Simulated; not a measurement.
# Ir9Pr3B6, PBE: a self-consistent calculation at fixed positions

Program: an electronic-structure code (development build), plane waves with its own PAW datasets. The cell is a slab in vacuum. It was generated, and needn't be a real material.

## Input

Lengths are in Å, energies in eV and positions fractional. Keys for the starting density, mixing and convergence are left out.

```yaml
crystal:
  lattice:
    - [5.58856, 0.0, 0.0]
    - [2.807674, 4.837585, 0.0]
    - [0.0, 0.0, 21.082968]
  atoms:
    - { symbol: Ir, position: [0.518014, 0.477837, 0.047071] }
    - { symbol: Ir, position: [0.520003, 0.510594, 0.190854] }
    - { symbol: Ir, position: [0.479107, 0.486212, 0.336365] }
    - { symbol: Ir, position: [0.467816, 0.024047, 0.041818] }
    - { symbol: Ir, position: [0.49439, 0.02509, 0.186363] }
    - { symbol: Ir, position: [0.500124, 0.954659, 0.332776] }
    - { symbol: Ir, position: [0.024206, 0.469699, 0.034884] }
    - { symbol: Ir, position: [0.00625, 0.480486, 0.194857] }
    - { symbol: Ir, position: [0.984194, 0.474671, 0.33318] }
    - { symbol: Pr, position: [0.99728, 0.987293, 0.103972] }
    - { symbol: Pr, position: [0.984871, 0.015598, 0.256738] }
    - { symbol: Pr, position: [0.97876, 0.026957, 0.409363] }
    - { symbol: B, position: [0.301453, 0.358105, 0.110658] }
    - { symbol: B, position: [0.336874, 0.329735, 0.26315] }
    - { symbol: B, position: [0.317169, 0.347431, 0.39754] }
    - { symbol: B, position: [0.668791, 0.634798, 0.116712] }
    - { symbol: B, position: [0.652935, 0.644813, 0.259208] }
    - { symbol: B, position: [0.644694, 0.680262, 0.407877] }
kpoints:
  mp_grid: { grid: [4, 4, 1], shift: [0.0, 0.5, 0.0] }
magnetization:
  spin_polarized: false
scf:
  occupations: { method: fermi_dirac }
  lower_state_search: "off"
hamiltonian:
  pseudopotentials: { kind: paw }
  xc: pbe
basis:
  ecutwfc: 420
```

## Result

- Free energy: -129157.7693 eV per cell, -7175.4316 eV per atom (its zero depends on the PAW datasets)
- Energy extrapolated to zero smearing: -129157.1084 eV per cell
- Valence electrons: 210
- k-points at the start of the run: 8
- Spin: not polarised

Electrons near each atom are the smooth valence density's integral over a sphere (radii in Å: Ir 1.40, Pr 1.40, B 1.15). The spheres may overlap, only waves up to 11 Å⁻¹ are summed, and the values aren't ionic charges.

| Atom | Electrons |
|---|---|
| Ir 1 | 16.08 |
| Ir 2 | 16.45 |
| Ir 3 | 16.42 |
| Ir 4 | 15.97 |
| Ir 5 | 16.14 |
| Ir 6 | 16.28 |
| Ir 7 | 15.99 |
| Ir 8 | 16.30 |
| Ir 9 | 16.28 |
| Pr 10 | 10.44 |
| Pr 11 | 10.53 |
| Pr 12 | 10.39 |
| B 13 | 3.18 |
| B 14 | 3.17 |
| B 15 | 2.94 |
| B 16 | 3.06 |
| B 17 | 3.42 |
| B 18 | 2.67 |

Long-wave Fourier components of the smooth valence density, as the integral over the cell of the density times exp(-iG·r), in electrons:

| h k l | d, Å | Re | Im |
|---|---|---|---|
| 0 0 1 | 21.083 | 39.8 | -144 |
| 0 0 2 | 10.541 | -24.2 | -13.7 |
| 0 0 3 | 7.028 | 35.7 | -27.0 |
| 0 0 4 | 5.271 | -5.87 | -29.1 |
| 1 1 0 | 4.845 | -19.2 | -7.37 |
| 0 1 0 | 4.838 | -21.8 | -10.7 |
| 1 0 0 | 4.833 | -20.2 | -1.29 |
| 1 1 1 | 4.722 | -18.3 | 13.1 |
| 1 1 -1 | 4.722 | -6.31 | -9.90 |
| 0 1 1 | 4.715 | -15.9 | 8.48 |
| 0 1 -1 | 4.715 | -5.25 | -20.5 |
| 1 0 1 | 4.711 | -10.2 | 10.3 |
| 1 0 -1 | 4.711 | -11.8 | -17.5 |
| 1 1 2 | 4.402 | 4.55 | 6.42 |

This state isn't known to be the ground state. Spin polarisation was switched off, and a magnetic state may lie much lower.
